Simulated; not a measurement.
# PbVO3, a composed functional: a self-consistent calculation at fixed positions

Program: an electronic-structure code (development build), plane waves with its own PAW datasets. The cell matches entry 4004043 of the Crystallography Open Database, at 1.016 times its volume per atom.

## Input

Lengths are in Å, energies in eV and positions fractional. Keys for the starting density, mixing and convergence are left out.

```yaml
crystal:
  lattice:
    - [3.826803, 0.0, 0.0]
    - [0.0, 3.826803, 0.0]
    - [0.0, 0.0, 4.722369]
  atoms:
    - { symbol: Pb, position: [0.0, 0.0, 0.0] }
    - { symbol: V, position: [0.5, 0.5, 0.5674], spin: 2.0 }
    - { symbol: O, position: [0.5, 0.5, 0.2102] }
    - { symbol: O, position: [0.5, 0.0, 0.6915] }
    - { symbol: O, position: [0.0, 0.5, 0.6915] }
kpoints:
  mp_grid: { grid: [3, 3, 2], shift: [0, 0, 0] }
magnetization:
  spin_polarized: true
scf:
  occupations: { method: fermi_dirac, width: 0.0281 }
hamiltonian:
  pseudopotentials: { kind: paw }
  xc: { preset: r2scan0, exx: 0.278 }
basis:
  ecutwfc: 500
```

## Result

The hybrid ran on the mesh above. Its free energy and density were then corrected to a 5×5×4 mesh, by adding the change that an r2SCAN run showed between the two meshes.

- Free energy: -16540.1189 eV per cell, -3308.0238 eV per atom (its zero depends on the PAW datasets)
- Valence electrons: 45
- k-points at the start of the run: 6
- Spin: collinear
- Total spin moment of the cell: about 1.0 μB

Electrons near each atom are the smooth valence density's integral over a sphere (radii in Å: Pb 1.40, V 1.40, O 0.95). The spheres may overlap, only waves up to 11 Å⁻¹ are summed, and the values aren't ionic charges. The spin moments are the program's own, from other spheres that don't overlap.

| Atom | Electrons | Spin moment, μB |
|---|---|---|
| Pb 1 | 11.86 | 0.00 |
| V 2 | 13.13 | 0.78 |
| O 3 | 5.72 | -0.11 |
| O 4 | 5.76 | 0.01 |
| O 5 | 5.76 | 0.01 |

Long-wave Fourier components of the smooth valence density, as its integral over the cell times exp(-iG·r), in electrons:

| h k l | d, Å | Re | Im |
|---|---|---|---|
| 0 0 1 | 4.722 | -1.65 | 9.07 |
| 0 1 0 | 3.827 | -5.22 | 0.00 |
| 1 0 0 | 3.827 | -5.22 | 0.00 |
| 0 1 1 | 2.973 | 13.7 | 1.01 |
| 0 1 -1 | 2.973 | 13.7 | -1.01 |
| 1 0 1 | 2.973 | 13.7 | 1.01 |
| 1 0 -1 | 2.973 | 13.7 | -1.01 |
| 1 1 0 | 2.706 | 9.90 | 0.00 |
| 1 -1 0 | 2.706 | 9.90 | 0.00 |
| 0 0 2 | 2.361 | 1.26 | -12.0 |
| 1 1 1 | 2.348 | 3.06 | -7.87 |
| 1 1 -1 | 2.348 | 3.06 | 7.87 |
| 1 -1 1 | 2.348 | 3.06 | -7.87 |
| 1 -1 -1 | 2.348 | 3.06 | 7.87 |

This state isn't known to be the ground state. A hybrid can settle in a wrong state on a partly filled d or f shell, so these values are doubtful.
